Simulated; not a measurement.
# PdCrSe2, PBE0: a self-consistent calculation at fixed positions

Program: an electronic-structure code (development build), plane waves with its own PAW datasets. The cell is a known structure type with other elements put in, at an estimated volume. It was generated, and needn't be a real material.

## Input

Lengths are in Å, energies in eV and positions fractional. Keys for the starting density, mixing and convergence are left out.

```yaml
crystal:
  lattice:
    - [1.800244, 3.118112, 0.0]
    - [-1.800244, 3.118112, 0.0]
    - [-1.800244, 1.039367, 6.915552]
  atoms:
    - { symbol: Pd, position: [0.1529, 0.6942, 0.4587], spin: 1.0 }
    - { symbol: Cr, position: [0.0, 0.0, 0.0], spin: 3.0 }
    - { symbol: Se, position: [0.2694, 0.4612, 0.8082] }
    - { symbol: Se, position: [0.7335, 0.533, 0.2005] }
kpoints:
  mp_grid: { grid: [4, 4, 2], shift: [0, 0, 0] }
magnetization:
  spin_polarized: true
scf:
  occupations: { method: fermi_dirac }
  lower_state_search: full
hamiltonian:
  pseudopotentials: { kind: paw }
  xc: pbe0
basis:
  ecutwfc: 420
```

## Result

The hybrid ran on the mesh above. Its free energy and density were then corrected to a 6×6×3 mesh, by adding the change that a PBE run showed between the two meshes.

- Free energy: -21294.2826 eV per cell, -5323.5706 eV per atom (its zero depends on the PAW datasets)
- Valence electrons: 64
- Spin: collinear
- Total spin moment of the cell: about 2.0 μB

Electrons near each atom are the smooth valence density's integral over a sphere (radii in Å: Pd 1.40, Cr 1.40, Se 1.40). The spheres may overlap, only waves up to 11 Å⁻¹ are summed, and the values aren't ionic charges. The spin moments are the program's own, from other spheres that don't overlap.

| Atom | Electrons | Spin moment, μB |
|---|---|---|
| Pd 1 | 17.13 | -0.59 |
| Cr 2 | 13.46 | 2.87 |
| Se 3 | 15.26 | -0.15 |
| Se 4 | 15.22 | -0.15 |

Long-wave Fourier components of the smooth valence density, as its integral over the cell times exp(-iG·r), in electrons:

| h k l | d, Å | Re | Im |
|---|---|---|---|
| 0 0 1 | 6.916 | 6.62 | -4.45 |
| 0 0 2 | 3.458 | 2.97 | 7.39 |
| 1 1 0 | 3.083 | 13.8 | 9.72 |
| 0 1 1 | 3.083 | 13.8 | -9.71 |
| 1 0 0 | 3.083 | 13.8 | -9.72 |
| 1 1 1 | 2.986 | -15.8 | -10.5 |
| 0 1 0 | 2.986 | -15.8 | 10.5 |
| 1 0 -1 | 2.986 | -15.8 | 10.5 |
| 1 1 -1 | 2.672 | 18.6 | -6.17 |
| 0 1 2 | 2.672 | 18.6 | 6.18 |
| 1 0 1 | 2.672 | 18.6 | 6.17 |
| 0 1 -1 | 2.493 | -1.14 | -10.3 |
| 1 1 2 | 2.493 | -1.14 | 10.3 |
| 1 0 -2 | 2.493 | -1.14 | -10.3 |

This state isn't known to be the ground state.
